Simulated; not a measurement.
# Cr4O6, r2SCAN: a self-consistent calculation at fixed positions

Program: an electronic-structure code (development build), plane waves with its own PAW datasets. The cell is disordered. It was generated, and needn't be a real material.

## Input

Lengths are in Å, energies in eV and positions fractional. Keys for the starting density, mixing and convergence are left out.

```yaml
crystal:
  lattice:
    - [4.276524, 0.517783, 0.427978]
    - [0.179665, 4.53645, 0.195974]
    - [-0.603568, 0.667536, 5.265703]
  atoms:
    - { symbol: Cr, position: [0.641393, 0.126948, 0.072991] }
    - { symbol: Cr, position: [0.891276, 0.412557, 0.449809] }
    - { symbol: Cr, position: [0.381969, 0.78118, 0.560482] }
    - { symbol: Cr, position: [0.064318, 0.479789, 0.914894] }
    - { symbol: O, position: [0.178663, 0.108072, 0.232738] }
    - { symbol: O, position: [0.445724, 0.653452, 0.181204] }
    - { symbol: O, position: [0.268689, 0.916479, 0.930902] }
    - { symbol: O, position: [0.729241, 0.03006, 0.68773] }
    - { symbol: O, position: [0.052677, 0.782157, 0.195491] }
    - { symbol: O, position: [0.350439, 0.24192, 0.64548] }
kpoints:
  mp_grid: { grid: [4, 4, 4], shift: [0.0, 0.0, 0.0] }
magnetization:
  spin_polarized: false
scf:
  occupations: { method: fermi_dirac }
  lower_state_search: "off"
hamiltonian:
  pseudopotentials: { kind: paw }
  xc: r2scan
basis:
  ecutwfc: 500
```

## Result

- Free energy: -16918.7525 eV per cell, -1691.8752 eV per atom (its zero depends on the PAW datasets)
- Energy extrapolated to zero smearing: -16918.5398 eV per cell
- Valence electrons: 92
- k-points at the start of the run: 36
- Spin: not polarised

Electrons near each atom are the smooth valence density's integral over a sphere (radii in Å: Cr 1.40, O 0.95). The spheres may overlap, only waves up to 11 Å⁻¹ are summed, and the values aren't ionic charges.

| Atom | Electrons |
|---|---|
| Cr 1 | 13.09 |
| Cr 2 | 13.19 |
| Cr 3 | 13.18 |
| Cr 4 | 13.19 |
| O 5 | 5.65 |
| O 6 | 5.55 |
| O 7 | 5.57 |
| O 8 | 5.53 |
| O 9 | 5.64 |
| O 10 | 5.55 |

Long-wave Fourier components of the smooth valence density, as its integral over the cell times exp(-iG·r), in electrons:

| h k l | d, Å | Re | Im |
|---|---|---|---|
| 0 0 1 | 5.269 | 2.66 | -2.17 |
| 0 1 0 | 4.422 | 1.06 | -1.91 |
| 1 0 0 | 4.270 | 1.66 | -8.19 |
| 0 1 1 | 3.701 | 6.16 | -4.58 |
| 1 0 -1 | 3.361 | -0.56 | 1.31 |
| 1 1 0 | 3.361 | -3.39 | -5.66 |
| 1 0 1 | 3.275 | 6.39 | -4.06 |
| 0 1 -1 | 3.142 | 4.65 | -2.79 |
| 1 1 1 | 2.978 | -6.61 | 10.7 |
| 1 -1 0 | 2.846 | -28.8 | 5.62 |
| 1 1 -1 | 2.708 | 1.66 | 25.6 |
| 1 -1 -1 | 2.645 | 3.65 | 1.93 |
| 0 0 2 | 2.635 | 11.4 | -10.1 |
| 0 1 2 | 2.448 | -4.51 | -17.7 |

This state isn't known to be the ground state.
